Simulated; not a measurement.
# LuPd2Sn, PBE: a self-consistent calculation at fixed positions

Program: an electronic-structure code (development build), plane waves with its own PAW datasets. The cell is a known structure type with other elements put in, then strained and with its atoms displaced. It was generated, and needn't be a real material.

## Input

Lengths are in Å, energies in eV and positions fractional. Keys for the starting density, mixing and convergence are left out.

```yaml
crystal:
  lattice:
    - [0.00955, 3.283371, 3.26654]
    - [3.282836, -0.005586, 3.281675]
    - [3.279486, 3.295156, -0.002235]
  atoms:
    - { symbol: Lu, position: [0.50121, 0.464501, 0.501728] }
    - { symbol: Pd, position: [0.246329, 0.262043, 0.227032] }
    - { symbol: Pd, position: [0.676891, 0.699956, 0.751763] }
    - { symbol: Sn, position: [0.030944, 0.136048, 0.914498] }
kpoints:
  mp_grid: { grid: [5, 5, 5], shift: [0.0, 0.0, 0.0] }
magnetization:
  spin_polarized: true
scf:
  occupations: { method: fermi_dirac }
hamiltonian:
  pseudopotentials: { kind: paw }
  xc: pbe
basis:
  ecutwfc: 420
```

## Result

- Free energy: -34702.8270 eV per cell, -8675.7067 eV per atom (its zero depends on the PAW datasets)
- Energy extrapolated to zero smearing: -34702.7976 eV per cell
- Valence electrons: 75
- k-points at the start of the run: 63
- Spin: collinear, with every site's spin moment under 0.01 μB

Electrons near each atom are the smooth valence density's integral over a sphere (radii in Å: Lu 1.40, Pd 1.40, Sn 1.40). The spheres may overlap, only waves up to 11 Å⁻¹ are summed, and the values aren't ionic charges.

| Atom | Electrons |
|---|---|
| Lu 1 | 23.23 |
| Pd 2 | 17.55 |
| Pd 3 | 17.74 |
| Sn 4 | 12.83 |

Long-wave Fourier components of the smooth valence density, as its integral over the cell times exp(-iG·r), in electrons:

| h k l | d, Å | Re | Im |
|---|---|---|---|
| 0 1 0 | 3.798 | -17.8 | -12.3 |
| 0 0 1 | 3.793 | -8.89 | 5.33 |
| 1 1 1 | 3.789 | -2.33 | -4.96 |
| 1 0 0 | 3.775 | -15.5 | -3.14 |
| 1 0 1 | 3.292 | 2.81 | -4.90 |
| 0 1 1 | 3.276 | 1.66 | -3.55 |
| 1 1 0 | 3.275 | 0.62 | -11.8 |
| 0 1 -1 | 2.328 | 32.5 | -1.85 |
| 1 1 2 | 2.325 | 35.7 | 11.2 |
| 1 2 1 | 2.321 | 27.5 | 7.98 |
| 1 -1 0 | 2.320 | 36.9 | 2.69 |
| 2 1 1 | 2.316 | 30.8 | 8.28 |
| 1 0 -1 | 2.312 | 35.9 | -1.10 |
| 1 0 2 | 1.987 | -8.34 | 4.69 |

This state isn't known to be the ground state.
